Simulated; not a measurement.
# Dy4InGe4Ni2, a composed functional: a self-consistent calculation at fixed positions

Program: an electronic-structure code (development build), plane waves with its own PAW datasets. The cell is strained, with displaced atoms. It was generated, and needn't be a real material.

## Input

Lengths are in Å, energies in eV and positions fractional. Keys for the starting density, mixing and convergence are left out.

```yaml
crystal:
  lattice:
    - [0.068807, 4.265418, 0.019956]
    - [7.73015, -2.007068, -0.03111]
    - [2.271597, 0.005019, -6.608986]
  atoms:
    - { symbol: Dy, position: [0.404411, 0.806858, 0.401321] }
    - { symbol: Dy, position: [0.604089, 0.18726, 0.60687] }
    - { symbol: Dy, position: [0.347646, 0.69298, 0.929131] }
    - { symbol: Dy, position: [0.689208, 0.306988, 0.059882] }
    - { symbol: In, position: [0.989306, 0.008392, 0.974034] }
    - { symbol: Ge, position: [0.174929, 0.392377, 0.73276] }
    - { symbol: Ge, position: [0.780436, 0.580752, 0.304912] }
    - { symbol: Ge, position: [0.04119, 0.13721, 0.343972] }
    - { symbol: Ge, position: [0.919042, 0.85447, 0.665663] }
    - { symbol: Ni, position: [0.232634, 0.433135, 0.349935] }
    - { symbol: Ni, position: [0.759162, 0.566595, 0.630937] }
kpoints:
  mp_grid: { grid: [4, 3, 3], shift: [0.0, 0.5, 0.0] }
magnetization:
  spin_polarized: false
scf:
  occupations: { method: fermi_dirac }
  lower_state_search: standard
hamiltonian:
  pseudopotentials: { kind: paw }
  xc: { exchange: r2scan, correlation: pbesol }
basis:
  ecutwfc: 500
```

## Result

- Free energy: -77060.4279 eV per cell, -7005.4934 eV per atom (its zero depends on the PAW datasets)
- Energy extrapolated to zero smearing: -77059.8521 eV per cell
- Valence electrons: 185
- k-points at the start of the run: 19
- Spin: not polarised

Electrons near each atom are the smooth valence density's integral over a sphere (radii in Å: Dy 1.40, In 1.40, Ge 1.40, Ni 1.38). The spheres may overlap, only waves up to 11 Å⁻¹ are summed, and the values aren't ionic charges.

| Atom | Electrons |
|---|---|
| Dy 1 | 17.86 |
| Dy 2 | 17.90 |
| Dy 3 | 17.84 |
| Dy 4 | 17.90 |
| In 5 | 11.48 |
| Ge 6 | 13.22 |
| Ge 7 | 13.31 |
| Ge 8 | 13.27 |
| Ge 9 | 13.34 |
| Ni 10 | 17.87 |
| Ni 11 | 17.99 |

Long-wave Fourier components of the smooth valence density, as its integral over the cell times exp(-iG·r), in electrons:

| h k l | d, Å | Re | Im |
|---|---|---|---|
| 0 1 0 | 7.333 | -24.1 | -1.81 |
| 0 0 1 | 6.603 | -25.4 | 3.51 |
| 0 1 1 | 5.976 | -1.62 | 0.34 |
| 0 1 -1 | 4.261 | 12.1 | -6.21 |
| 1 0 0 | 4.131 | 1.22 | 6.75 |
| 1 -1 0 | 4.058 | -0.15 | 7.13 |
| 0 2 1 | 3.773 | -7.44 | -0.71 |
| 0 2 0 | 3.667 | -10.2 | -0.51 |
| 1 0 1 | 3.641 | -8.93 | -1.63 |
| 1 -1 -1 | 3.622 | -17.4 | 2.63 |
| 0 1 2 | 3.465 | -3.13 | 1.38 |
| 1 0 -1 | 3.378 | 11.4 | -4.20 |
| 1 -1 1 | 3.313 | 3.63 | 4.86 |
| 0 0 2 | 3.301 | 0.94 | 7.76 |

This state isn't known to be the ground state.
